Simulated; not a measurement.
# Ir2W2H, a composed functional: a self-consistent calculation at fixed positions

Program: an electronic-structure code (development build), plane waves with its own PAW datasets. The cell is a crystal's, with a point defect. It was generated, and needn't be a real material.

## Input

Lengths are in Å, energies in eV and positions fractional. Keys for the starting density, mixing and convergence are left out.

```yaml
crystal:
  lattice:
    - [4.57926, 0.020185, -0.076203]
    - [0.012513, 2.847663, -0.024401]
    - [-0.082348, -0.042534, 5.104841]
  atoms:
    - { symbol: Ir, position: [0.21693, 0.502393, 0.665157] }
    - { symbol: Ir, position: [0.747055, 0.480658, 0.344145] }
    - { symbol: W, position: [0.249203, 0.002719, 0.131282] }
    - { symbol: W, position: [0.734824, 0.034476, 0.838662] }
    - { symbol: H, position: [0.941713, 0.955521, 0.496418] }
kpoints:
  mp_grid: { grid: [4, 6, 4], shift: [0.5, 0.0, 0.0] }
magnetization:
  spin_polarized: false
scf:
  occupations: { method: cold, width: 0.0693 }
  lower_state_search: "off"
hamiltonian:
  pseudopotentials: { kind: paw }
  xc:
    exchange: { pbe: { weight: 1.0, kappa: 0.648, mu: 0.1342 } }
    correlation: lyp
basis:
  ecutwfc: 420
```

## Result

- Free energy: -44071.0837 eV per cell, -8814.2167 eV per atom (its zero depends on the PAW datasets)
- Energy extrapolated to zero smearing: -44071.0838 eV per cell
- Valence electrons: 63
- k-points at the start of the run: 48
- Spin: not polarised

Electrons near each atom are the smooth valence density's integral over a sphere (radii in Å: Ir 1.40, W 1.40, H 0.66). The spheres may overlap, only waves up to 11 Å⁻¹ are summed, and the values aren't ionic charges.

| Atom | Electrons |
|---|---|
| Ir 1 | 16.13 |
| Ir 2 | 16.16 |
| W 3 | 12.44 |
| W 4 | 12.52 |
| H 5 | 0.74 |

Long-wave Fourier components of the smooth valence density, as its integral over the cell times exp(-iG·r), in electrons:

| h k l | d, Å | Re | Im |
|---|---|---|---|
| 0 0 1 | 5.102 | -2.38 | 1.69 |
| 1 0 0 | 4.577 | 2.28 | 0.52 |
| 1 0 -1 | 3.464 | -7.54 | -3.69 |
| 1 0 1 | 3.353 | 3.37 | -0.75 |
| 0 1 0 | 2.847 | -4.68 | -2.45 |
| 0 0 2 | 2.551 | -9.64 | -0.12 |
| 0 1 -1 | 2.504 | 14.9 | -0.66 |
| 0 1 1 | 2.469 | 14.7 | -0.12 |
| 1 1 0 | 2.427 | 0.57 | 0.22 |
| 1 -1 0 | 2.409 | -3.57 | -0.35 |
| 2 0 0 | 2.289 | -22.9 | -3.75 |
| 1 0 -2 | 2.260 | 21.6 | 0.85 |
| 1 1 -1 | 2.219 | 18.7 | 0.73 |
| 1 0 2 | 2.198 | -20.7 | -2.59 |

This state isn't known to be the ground state.
